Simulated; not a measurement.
# BaCu2Te2, PBEsol with spin-orbit coupling: a self-consistent calculation at fixed positions

Program: an electronic-structure code (development build), plane waves with its own PAW datasets. The cell is a known structure type with other elements put in, at an estimated volume. It was generated, and needn't be a real material.

## Input

Lengths are in Å, energies in eV and positions fractional. Keys for the starting density, mixing and convergence are left out.

```yaml
crystal:
  lattice:
    - [0.0, 4.866103, 0.0]
    - [4.866103, 0.0, 0.0]
    - [2.433051, 2.433051, -5.741192]
  atoms:
    - { symbol: Ba, position: [0.0, 0.0, 0.0] }
    - { symbol: Cu, position: [0.75, 0.25, 0.5] }
    - { symbol: Cu, position: [0.25, 0.75, 0.5] }
    - { symbol: Te, position: [0.376, 0.376, 0.248] }
    - { symbol: Te, position: [0.624, 0.624, 0.752] }
kpoints:
  mp_grid: { grid: [4, 4, 3], shift: [0.0, 0.0, 0.0] }
magnetization:
  noncollinear: true
  spin_orbit: true
scf:
  occupations: { method: fermi_dirac }
hamiltonian:
  pseudopotentials: { kind: paw_fr }
  xc: pbesol
basis:
  ecutwfc: 420
```

## Result

- Free energy: -32855.6015 eV per cell, -6571.1203 eV per atom (its zero depends on the PAW datasets)
- Energy extrapolated to zero smearing: -32855.5799 eV per cell
- Valence electrons: 80
- k-points at the start of the run: 17
- Spin: spinor wavefunctions, with every site's spin moment under 0.01 μB

Electrons near each atom are the smooth valence density's integral over a sphere (radii in Å: Ba 1.40, Cu 1.40, Te 1.40). The spheres may overlap, only waves up to 11 Å⁻¹ are summed, and the values aren't ionic charges.

| Atom | Electrons |
|---|---|
| Ba 1 | 7.34 |
| Cu 2 | 18.23 |
| Cu 3 | 18.23 |
| Te 4 | 14.09 |
| Te 5 | 14.09 |

Long-wave Fourier components of the smooth valence density, as the integral over the cell of the density times exp(-iG·r), in electrons:

| h k l | d, Å | Re | Im |
|---|---|---|---|
| 0 0 1 | 5.741 | -27.7 | 0.00 |
| 0 1 1 | 4.480 | -11.7 | 0.00 |
| 0 1 0 | 4.480 | -11.7 | 0.00 |
| 1 0 0 | 4.480 | -11.7 | 0.00 |
| 1 0 1 | 4.480 | -11.7 | 0.00 |
| 1 1 1 | 3.441 | -5.66 | 0.00 |
| 1 -1 0 | 3.441 | -5.66 | 0.00 |
| 0 1 2 | 3.008 | 16.4 | 0.00 |
| 1 0 2 | 3.008 | 16.4 | 0.00 |
| 0 1 -1 | 3.008 | 16.4 | 0.00 |
| 1 0 -1 | 3.008 | 16.4 | 0.00 |
| 1 -1 -1 | 2.951 | 32.4 | 0.00 |
| 1 1 0 | 2.951 | 32.4 | 0.00 |
| 1 1 2 | 2.951 | 32.4 | 0.00 |

This state isn't known to be the ground state.
